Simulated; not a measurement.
# SnHgK2Se4, r2SCAN: a self-consistent calculation at fixed positions

Program: an electronic-structure code (development build), plane waves with its own PAW datasets. The cell is strained, with displaced atoms. It was generated, and needn't be a real material.

## Input

Lengths are in Å, energies in eV and positions fractional. Keys for the starting density, mixing and convergence are left out.

```yaml
crystal:
  lattice:
    - [-3.994834, 4.083219, 3.501451]
    - [3.998209, -4.061169, 3.479771]
    - [4.026715, 4.093049, -3.475853]
  atoms:
    - { symbol: Sn, position: [0.499163, 0.506435, 0.003707] }
    - { symbol: Hg, position: [0.996421, 0.999835, 0.996963] }
    - { symbol: K, position: [0.492809, 0.994374, 0.489141] }
    - { symbol: K, position: [0.006808, 0.511825, 0.498952] }
    - { symbol: Se, position: [0.558796, 0.558063, 0.654106] }
    - { symbol: Se, position: [0.424364, 0.08646, 0.99154] }
    - { symbol: Se, position: [0.905601, 0.910839, 0.349946] }
    - { symbol: Se, position: [0.091914, 0.435465, 0.997743] }
kpoints:
  mp_grid: { grid: [4, 4, 3], shift: [0.0, 0.5, 0.0] }
magnetization:
  spin_polarized: false
scf:
  occupations: { method: gaussian, width: 0.1067 }
  lower_state_search: "off"
hamiltonian:
  pseudopotentials: { kind: paw }
  xc: r2scan
basis:
  ecutwfc: 500
```

## Result

- Free energy: -44870.8556 eV per cell, -5608.8570 eV per atom (its zero depends on the PAW datasets)
- Energy extrapolated to zero smearing: -44870.8556 eV per cell
- Valence electrons: 116
- k-points at the start of the run: 24
- Spin: not polarised

Electrons near each atom are the smooth valence density's integral over a sphere (radii in Å: Sn 1.40, Hg 1.40, K 1.40, Se 1.40). The spheres may overlap, only waves up to 11 Å⁻¹ are summed, and the values aren't ionic charges.

| Atom | Electrons |
|---|---|
| Sn 1 | 12.26 |
| Hg 2 | 18.57 |
| K 3 | 7.82 |
| K 4 | 7.82 |
| Se 5 | 15.03 |
| Se 6 | 15.03 |
| Se 7 | 15.02 |
| Se 8 | 15.05 |

Long-wave Fourier components of the smooth valence density, as its integral over the cell times exp(-iG·r), in electrons:

| h k l | d, Å | Re | Im |
|---|---|---|---|
| 0 0 1 | 5.750 | 26.3 | 0.69 |
| 1 -1 0 | 5.705 | 27.4 | 0.72 |
| 1 0 0 | 5.326 | 3.48 | -1.48 |
| 0 1 -1 | 5.293 | 2.82 | -0.48 |
| 0 1 0 | 5.269 | 3.59 | 0.93 |
| 1 0 -1 | 5.265 | 2.92 | -0.93 |
| 1 -1 1 | 4.088 | 9.92 | 0.86 |
| 1 -1 -1 | 4.012 | 8.13 | 0.31 |
| 1 1 -1 | 3.491 | -12.8 | -2.29 |
| 1 0 1 | 3.246 | 6.69 | -33.0 |
| 0 1 -2 | 3.229 | 5.92 | -34.3 |
| 2 -1 0 | 3.228 | 4.05 | 34.2 |
| 1 -2 1 | 3.215 | 6.35 | -34.1 |
| 0 1 1 | 3.214 | 6.24 | -32.6 |

This state isn't known to be the ground state.
